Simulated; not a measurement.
# Bi2Cu2Br2O2, a composed functional: a self-consistent calculation at fixed positions

Program: an electronic-structure code (development build), plane waves with its own PAW datasets. The cell is a known structure type with other elements put in, at an estimated volume. It was generated, and needn't be a real material.

## Input

Lengths are in Å, energies in eV and positions fractional. Keys for the starting density, mixing and convergence are left out.

```yaml
crystal:
  lattice:
    - [3.903918, 0.0, 0.0]
    - [0.0, 3.903918, 0.0]
    - [0.0, 0.0, 10.855658]
  atoms:
    - { symbol: Bi, position: [0.25, 0.25, 0.8912] }
    - { symbol: Bi, position: [0.75, 0.75, 0.1088] }
    - { symbol: Cu, position: [0.25, 0.25, 0.3447] }
    - { symbol: Cu, position: [0.75, 0.75, 0.6553] }
    - { symbol: Br, position: [0.25, 0.25, 0.596] }
    - { symbol: Br, position: [0.75, 0.75, 0.404] }
    - { symbol: O, position: [0.75, 0.25, 0.0] }
    - { symbol: O, position: [0.25, 0.75, 0.0] }
kpoints:
  mp_grid: { grid: [3, 3, 1], shift: [0, 0, 0] }
magnetization:
  spin_polarized: false
scf:
  occupations: { method: fermi_dirac }
hamiltonian:
  pseudopotentials: { kind: paw }
  xc:
    exchange: hjs_pbesol
    correlation: pbesol
    exx: { coeff: 0.187, omega: 0.255 }
basis:
  ecutwfc: 420
```

## Result

The hybrid ran on the mesh above. Its free energy and density were then corrected to a 5×5×2 mesh, by adding the change that a PBEsol run showed between the two meshes.

- Free energy: -44356.7444 eV per cell, -5544.5931 eV per atom (its zero depends on the PAW datasets)
- Valence electrons: 94
- k-points at the start of the run: 3
- Spin: not polarised

Electrons near each atom are the smooth valence density's integral over a sphere (radii in Å: Bi 1.40, Cu 1.40, Br 1.40, O 0.95). The spheres may overlap, only waves up to 11 Å⁻¹ are summed, and the values aren't ionic charges.

| Atom | Electrons |
|---|---|
| Bi 1 | 12.71 |
| Bi 2 | 12.71 |
| Cu 3 | 18.05 |
| Cu 4 | 18.05 |
| Br 5 | 6.02 |
| Br 6 | 6.02 |
| O 7 | 5.68 |
| O 8 | 5.68 |

Long-wave Fourier components of the smooth valence density, as its integral over the cell times exp(-iG·r), in electrons:

| h k l | d, Å | Re | Im |
|---|---|---|---|
| 0 0 1 | 10.856 | 1.97 | 0.00 |
| 0 0 2 | 5.428 | 6.68 | 0.00 |
| 0 1 1 | 3.674 | -9.83 | 0.00 |
| 0 1 -1 | 3.674 | 9.83 | 0.00 |
| 1 0 1 | 3.674 | -9.83 | 0.00 |
| 1 0 -1 | 3.674 | 9.83 | 0.00 |
| 0 0 3 | 3.619 | 33.7 | 0.00 |
| 0 1 2 | 3.169 | 38.1 | 0.00 |
| 0 1 -2 | 3.169 | -38.1 | 0.00 |
| 1 0 2 | 3.169 | 38.1 | 0.00 |
| 1 0 -2 | 3.169 | -38.1 | 0.00 |
| 1 1 0 | 2.760 | -38.7 | 0.00 |
| 1 -1 0 | 2.760 | 38.7 | 0.00 |
| 0 0 4 | 2.714 | -28.2 | 0.00 |

This state isn't known to be the ground state.
